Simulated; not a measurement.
# N2Ti2I2, a composed functional: a self-consistent calculation at fixed positions

Program: an electronic-structure code (development build), plane waves with its own PAW datasets. The cell is strained, with displaced atoms. It was generated, and needn't be a real material.

## Input

Lengths are in Å, energies in eV and positions fractional. Keys for the starting density, mixing and convergence are left out.

```yaml
crystal:
  lattice:
    - [3.867991, 0.040766, -0.019006]
    - [0.036359, 3.565646, -0.021818]
    - [-0.043187, -0.055585, 9.042666]
  atoms:
    - { symbol: "N", position: [0.999238, 0.962214, 0.966724] }
    - { symbol: "N", position: [0.521097, 0.500148, 0.038886] }
    - { symbol: Ti, position: [0.986218, 0.509378, 0.075387], spin: 1.0 }
    - { symbol: Ti, position: [0.49534, 0.048177, 0.910913], spin: 1.0 }
    - { symbol: I, position: [0.961322, 0.994114, 0.30988] }
    - { symbol: I, position: [0.457982, 0.445986, 0.67533] }
kpoints:
  mp_grid: { grid: [3, 3, 1], shift: [0, 0, 0] }
magnetization:
  spin_polarized: true
scf:
  occupations: { method: fermi_dirac }
hamiltonian:
  pseudopotentials: { kind: paw }
  xc:
    exchange: pbe
    correlation: pbe
    exx: [{ coeff: 0.32, omega: 0.779 }, { coeff: 0.051 }]
basis:
  ecutwfc: 420
```

## Result

The hybrid ran on the mesh above. Its free energy and density were then corrected to a 5×5×2 mesh, by adding the change that a PBE run showed between the two meshes.

- Free energy: -20809.3628 eV per cell, -3468.2271 eV per atom (its zero depends on the PAW datasets)
- Valence electrons: 68
- k-points at the start of the run: 5
- Spin: collinear, with every site's spin moment under 0.01 μB

Electrons near each atom are the smooth valence density's integral over a sphere (radii in Å: N 1.02, Ti 1.40, I 1.40). The spheres may overlap, only waves up to 11 Å⁻¹ are summed, and the values aren't ionic charges.

| Atom | Electrons |
|---|---|
| N 1 | 5.04 |
| N 2 | 5.04 |
| Ti 3 | 11.73 |
| Ti 4 | 11.34 |
| I 5 | 15.18 |
| I 6 | 15.18 |

Long-wave Fourier components of the smooth valence density, as its integral over the cell times exp(-iG·r), in electrons:

| h k l | d, Å | Re | Im |
|---|---|---|---|
| 0 0 1 | 9.042 | 15.7 | 0.02 |
| 0 0 2 | 4.521 | -0.42 | -1.08 |
| 1 0 0 | 3.867 | 0.10 | 0.83 |
| 1 0 -1 | 3.568 | -4.54 | 27.8 |
| 0 1 0 | 3.565 | 0.20 | -4.46 |
| 1 0 1 | 3.543 | 7.14 | -25.1 |
| 0 1 -1 | 3.330 | -5.00 | 11.3 |
| 0 1 1 | 3.303 | 4.84 | -9.57 |
| 0 0 3 | 3.014 | 25.0 | 2.42 |
| 1 0 -2 | 2.953 | 2.60 | -4.71 |
| 1 0 2 | 2.925 | -2.93 | 5.65 |
| 0 1 -2 | 2.816 | -1.78 | -26.3 |
| 0 1 2 | 2.783 | -3.68 | 29.3 |
| 1 1 0 | 2.648 | 9.56 | 9.53 |

This state isn't known to be the ground state.
